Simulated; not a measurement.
# Mg2K2P2, PBE: a self-consistent calculation at fixed positions

Program: an electronic-structure code (development build), plane waves with its own PAW datasets. The cell is a known structure type with other elements put in, then strained and with its atoms displaced. It was generated, and needn't be a real material.

## Input

Lengths are in Å, energies in eV and positions fractional. Keys for the starting density, mixing and convergence are left out.

```yaml
crystal:
  lattice:
    - [4.452529, -0.087599, -0.018097]
    - [-0.087599, 4.465448, 0.033889]
    - [-0.03246, 0.060787, 7.768481]
  atoms:
    - { symbol: Mg, position: [0.017945, 0.992355, 0.991985] }
    - { symbol: Mg, position: [0.478478, 0.485118, 0.980996] }
    - { symbol: K, position: [0.491379, 0.988219, 0.643205] }
    - { symbol: K, position: [0.020087, 0.52281, 0.352363] }
    - { symbol: P, position: [0.472819, 0.992406, 0.176734] }
    - { symbol: P, position: [0.006646, 0.529679, 0.799858] }
kpoints:
  mp_grid: { grid: [4, 4, 3], shift: [0.0, 0.5, 0.0] }
magnetization:
  spin_polarized: false
scf:
  occupations: { method: cold, width: 0.0467 }
  lower_state_search: "off"
hamiltonian:
  pseudopotentials: { kind: paw }
  xc: pbe
basis:
  ecutwfc: 420
```

## Result

- Free energy: -8438.2847 eV per cell, -1406.3808 eV per atom (its zero depends on the PAW datasets)
- Energy extrapolated to zero smearing: -8438.2847 eV per cell
- Valence electrons: 48
- k-points at the start of the run: 24
- Spin: not polarised

Electrons near each atom are the smooth valence density's integral over a sphere (radii in Å: Mg 1.40, K 1.40, P 1.39). The spheres may overlap, only waves up to 11 Å⁻¹ are summed, and the values aren't ionic charges.

| Atom | Electrons |
|---|---|
| Mg 1 | 9.04 |
| Mg 2 | 9.01 |
| K 3 | 7.86 |
| K 4 | 7.85 |
| P 5 | 4.46 |
| P 6 | 4.48 |

Long-wave Fourier components of the smooth valence density, as the integral over the cell of the density times exp(-iG·r), in electrons:

| h k l | d, Å | Re | Im |
|---|---|---|---|
| 0 0 1 | 7.768 | 12.1 | 1.68 |
| 0 1 0 | 4.463 | 0.13 | 1.86 |
| 1 0 0 | 4.450 | 0.03 | -3.97 |
| 0 1 1 | 3.895 | 0.34 | 2.80 |
| 0 0 2 | 3.884 | 8.09 | 1.93 |
| 1 0 -1 | 3.874 | 0.36 | 3.24 |
| 1 0 1 | 3.848 | -0.67 | -6.35 |
| 0 1 -1 | 3.844 | 0.31 | -4.66 |
| 1 -1 0 | 3.215 | -0.51 | -1.45 |
| 1 1 0 | 3.091 | 0.18 | 1.91 |
| 1 -1 -1 | 2.988 | 18.9 | -2.21 |
| 1 -1 1 | 2.953 | 18.6 | 0.14 |
| 0 1 2 | 2.952 | 0.44 | -13.8 |
| 1 0 -2 | 2.937 | -0.90 | -12.2 |

This state isn't known to be the ground state.
